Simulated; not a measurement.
# Sb8Re2Bi2, r2SCAN: a self-consistent calculation at fixed positions

Program: an electronic-structure code (development build), plane waves with its own PAW datasets. The cell is a known structure type with other elements put in, at an estimated volume. It was generated, and needn't be a real material.

## Input

Lengths are in Å, energies in eV and positions fractional. Keys for the starting density, mixing and convergence are left out.

```yaml
crystal:
  lattice:
    - [4.914745, 0.0, 0.0]
    - [2.457372, -9.546562, 0.0]
    - [0.0, 0.0, -7.084709]
  atoms:
    - { symbol: Sb, position: [0.188, 0.624, 0.515] }
    - { symbol: Sb, position: [0.812, 0.376, 0.015] }
    - { symbol: Sb, position: [0.812, 0.376, 0.485] }
    - { symbol: Sb, position: [0.188, 0.624, 0.985] }
    - { symbol: Re, position: [0.0839, 0.8322, 0.75] }
    - { symbol: Re, position: [0.9161, 0.1678, 0.25] }
    - { symbol: Bi, position: [0.312, 0.376, 0.75] }
    - { symbol: Bi, position: [0.688, 0.624, 0.25] }
    - { symbol: Sb, position: [0.591, 0.818, 0.75] }
    - { symbol: Sb, position: [0.409, 0.182, 0.25] }
    - { symbol: Sb, position: [0.0, 0.0, 0.0] }
    - { symbol: Sb, position: [0.0, 0.0, 0.5] }
kpoints:
  mp_grid: { grid: [4, 2, 3], shift: [0.5, 0.0, 0.5] }
magnetization:
  spin_polarized: false
scf:
  occupations: { method: fermi_dirac, width: 0.0136 }
  lower_state_search: "off"
hamiltonian:
  pseudopotentials: { kind: paw }
  xc: r2scan
basis:
  ecutwfc: 500
```

## Result

- Free energy: -98568.0578 eV per cell, -8214.0048 eV per atom (its zero depends on the PAW datasets)
- Energy extrapolated to zero smearing: -98568.0536 eV per cell
- Valence electrons: 180
- k-points at the start of the run: 8
- Spin: not polarised

Electrons near each atom are the smooth valence density's integral over a sphere (radii in Å: Sb 1.40, Re 1.40, Bi 1.40). The spheres may overlap, only waves up to 11 Å⁻¹ are summed, and the values aren't ionic charges.

| Atom | Electrons |
|---|---|
| Sb 1 | 13.20 |
| Sb 2 | 13.20 |
| Sb 3 | 13.20 |
| Sb 4 | 13.20 |
| Re 5 | 14.41 |
| Re 6 | 14.41 |
| Bi 7 | 12.92 |
| Bi 8 | 12.92 |
| Sb 9 | 13.32 |
| Sb 10 | 13.32 |
| Sb 11 | 13.40 |
| Sb 12 | 13.40 |

Long-wave Fourier components of the smooth valence density, as its integral over the cell times exp(-iG·r), in electrons:

| h k l | d, Å | Re | Im |
|---|---|---|---|
| 0 1 0 | 9.547 | -6.23 | 0.00 |
| 0 1 1 | 5.689 | -31.0 | 0.00 |
| 0 1 -1 | 5.689 | 31.0 | 0.00 |
| 0 2 0 | 4.773 | -3.11 | 0.00 |
| 1 0 0 | 4.760 | 33.3 | 0.00 |
| 1 1 0 | 4.760 | 33.3 | 0.00 |
| 0 2 1 | 3.959 | -50.7 | 0.00 |
| 0 2 -1 | 3.959 | 50.7 | 0.00 |
| 1 0 1 | 3.951 | 21.4 | 0.00 |
| 1 0 -1 | 3.951 | -21.4 | 0.00 |
| 1 1 1 | 3.951 | -21.4 | 0.00 |
| 1 1 -1 | 3.951 | 21.4 | 0.00 |
| 1 -1 0 | 3.890 | 3.23 | 0.00 |
| 1 2 0 | 3.890 | 3.23 | 0.00 |

This state isn't known to be the ground state.
